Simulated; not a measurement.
# O7Mo2P2, a composed functional: a self-consistent calculation at fixed positions

Program: an electronic-structure code (development build), plane waves with its own PAW datasets. The cell is a known structure type with other elements put in, then strained and with its atoms displaced. It was generated, and needn't be a real material.

## Input

Lengths are in Å, energies in eV and positions fractional. Keys for the starting density, mixing and convergence are left out.

```yaml
crystal:
  lattice:
    - [3.206063, 4.067467, 0.01147]
    - [3.182327, -4.048863, 0.019257]
    - [1.059291, 0.007259, -4.320285]
  atoms:
    - { symbol: O, position: [0.995919, 0.99841, 0.003015] }
    - { symbol: O, position: [0.389647, 0.082571, 0.290734] }
    - { symbol: O, position: [0.923644, 0.607533, 0.714022] }
    - { symbol: O, position: [0.615201, 0.924172, 0.705717] }
    - { symbol: O, position: [0.075892, 0.395803, 0.295926] }
    - { symbol: Mo, position: [0.304757, 0.690263, 0.503847] }
    - { symbol: Mo, position: [0.696928, 0.298647, 0.501995] }
    - { symbol: P, position: [0.215513, 0.222172, 0.108693] }
    - { symbol: P, position: [0.784451, 0.780642, 0.903725] }
    - { symbol: O, position: [0.405055, 0.401071, 0.780053] }
    - { symbol: O, position: [0.592912, 0.588091, 0.217548] }
kpoints:
  mp_grid: { grid: [4, 4, 4], shift: [0.0, 0.0, 0.0] }
magnetization:
  spin_polarized: false
scf:
  occupations: { method: fermi_dirac, width: 0.0881 }
  lower_state_search: "off"
hamiltonian:
  pseudopotentials: { kind: paw }
  xc: { exchange: { b88: 0.52, slater: 0.48 }, correlation: lda }
basis:
  ecutwfc: 420
```

## Result

- Free energy: -15327.9143 eV per cell, -1393.4468 eV per atom (its zero depends on the PAW datasets)
- Energy extrapolated to zero smearing: -15327.7807 eV per cell
- Valence electrons: 80
- k-points at the start of the run: 36
- Spin: not polarised

Electrons near each atom are the smooth valence density's integral over a sphere (radii in Å: O 0.95, Mo 1.40, P 1.39). The spheres may overlap, only waves up to 11 Å⁻¹ are summed, and the values aren't ionic charges.

| Atom | Electrons |
|---|---|
| O 1 | 6.09 |
| O 2 | 6.00 |
| O 3 | 6.00 |
| O 4 | 6.00 |
| O 5 | 6.02 |
| Mo 6 | 13.31 |
| Mo 7 | 13.39 |
| P 8 | 9.03 |
| P 9 | 9.22 |
| O 10 | 5.94 |
| O 11 | 5.95 |

Long-wave Fourier components of the smooth valence density, as its integral over the cell times exp(-iG·r), in electrons:

| h k l | d, Å | Re | Im |
|---|---|---|---|
| 1 0 0 | 4.945 | -8.23 | 0.26 |
| 0 1 0 | 4.920 | -8.83 | -0.62 |
| 0 0 1 | 4.325 | -14.2 | 0.19 |
| 1 -1 0 | 4.058 | -2.97 | 0.39 |
| 1 0 1 | 3.607 | 2.21 | 0.25 |
| 0 1 1 | 3.592 | 1.97 | 0.52 |
| 1 1 0 | 3.106 | 3.35 | 1.23 |
| 1 0 -1 | 2.990 | 14.7 | 0.22 |
| 0 1 -1 | 2.988 | 14.7 | 0.39 |
| 1 -1 1 | 2.962 | 21.9 | -1.12 |
| 1 -1 -1 | 2.957 | 22.3 | -0.42 |
| 1 1 1 | 2.859 | -19.3 | -0.34 |
| 2 -1 0 | 2.485 | 6.33 | -0.15 |
| 1 -2 0 | 2.476 | 7.50 | -0.40 |

This state isn't known to be the ground state.
